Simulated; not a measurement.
# O4Zr2, r2SCAN: a self-consistent calculation at fixed positions

Program: an electronic-structure code (development build), plane waves with its own PAW datasets. The cell is strained, with displaced atoms. It was generated, and needn't be a real material.

## Input

Lengths are in Å, energies in eV and positions fractional. Keys for the starting density, mixing and convergence are left out.

```yaml
crystal:
  lattice:
    - [3.54384704, -0.00110368, 0.01089872]
    - [-0.00110368, 3.53330446, -0.02576242]
    - [0.01572412, -0.03716871, 5.13608486]
  atoms:
    - { symbol: O, position: [0.986532, 0.49007126, 0.0370523] }
    - { symbol: O, position: [0.00943223, 0.47313499, 0.55060462] }
    - { symbol: O, position: [0.48310234, 0.98158616, 0.45104849] }
    - { symbol: O, position: [0.47342293, 0.02061157, 0.93300248] }
    - { symbol: Zr, position: [0.99635771, 0.98748113, 0.99250009] }
    - { symbol: Zr, position: [0.49423216, 0.48630909, 0.49287244] }
kpoints:
  mp_grid: { grid: [5, 5, 4], shift: [0.5, 0.0, 0.5] }
magnetization:
  spin_polarized: false
scf:
  occupations: { method: fermi_dirac }
  lower_state_search: "off"
hamiltonian:
  pseudopotentials: { kind: paw }
  xc: r2scan
basis:
  ecutwfc: 500
```

## Result

- Free energy: -10664.7638 eV per cell, -1777.4606 eV per atom (its zero depends on the PAW datasets)
- Energy extrapolated to zero smearing: -10664.7638 eV per cell
- Valence electrons: 48
- k-points at the start of the run: 50
- Spin: not polarised

Electrons near each atom are the smooth valence density's integral over a sphere (radii in Å: O 0.95, Zr 1.40). The spheres may overlap, only waves up to 11 Å⁻¹ are summed, and the values aren't ionic charges.

| Atom | Electrons |
|---|---|
| O 1 | 6.11 |
| O 2 | 6.09 |
| O 3 | 6.11 |
| O 4 | 6.09 |
| Zr 5 | 12.24 |
| Zr 6 | 12.24 |

Long-wave Fourier components of the smooth valence density, as its integral over the cell times exp(-iG·r), in electrons:

| h k l | d, Å | Re | Im |
|---|---|---|---|
| 0 0 1 | 5.136 | -0.10 | 1.07 |
| 1 0 0 | 3.544 | 0.08 | -1.34 |
| 0 1 0 | 3.533 | 0.01 | -1.26 |
| 0 1 -1 | 2.931 | 10.6 | -0.28 |
| 1 0 1 | 2.925 | 12.2 | 1.18 |
| 1 0 -1 | 2.908 | 11.4 | 0.29 |
| 0 1 1 | 2.891 | 11.6 | 1.00 |
| 0 0 2 | 2.568 | 23.3 | 2.09 |
| 1 -1 0 | 2.503 | -6.47 | -0.82 |
| 1 1 0 | 2.501 | -6.63 | -1.02 |
| 1 -1 1 | 2.263 | 0.29 | -2.45 |
| 1 1 -1 | 2.254 | 0.18 | 1.09 |
| 1 1 1 | 2.244 | -0.17 | -0.26 |
| 1 -1 -1 | 2.237 | -0.05 | -1.31 |

This state isn't known to be the ground state.
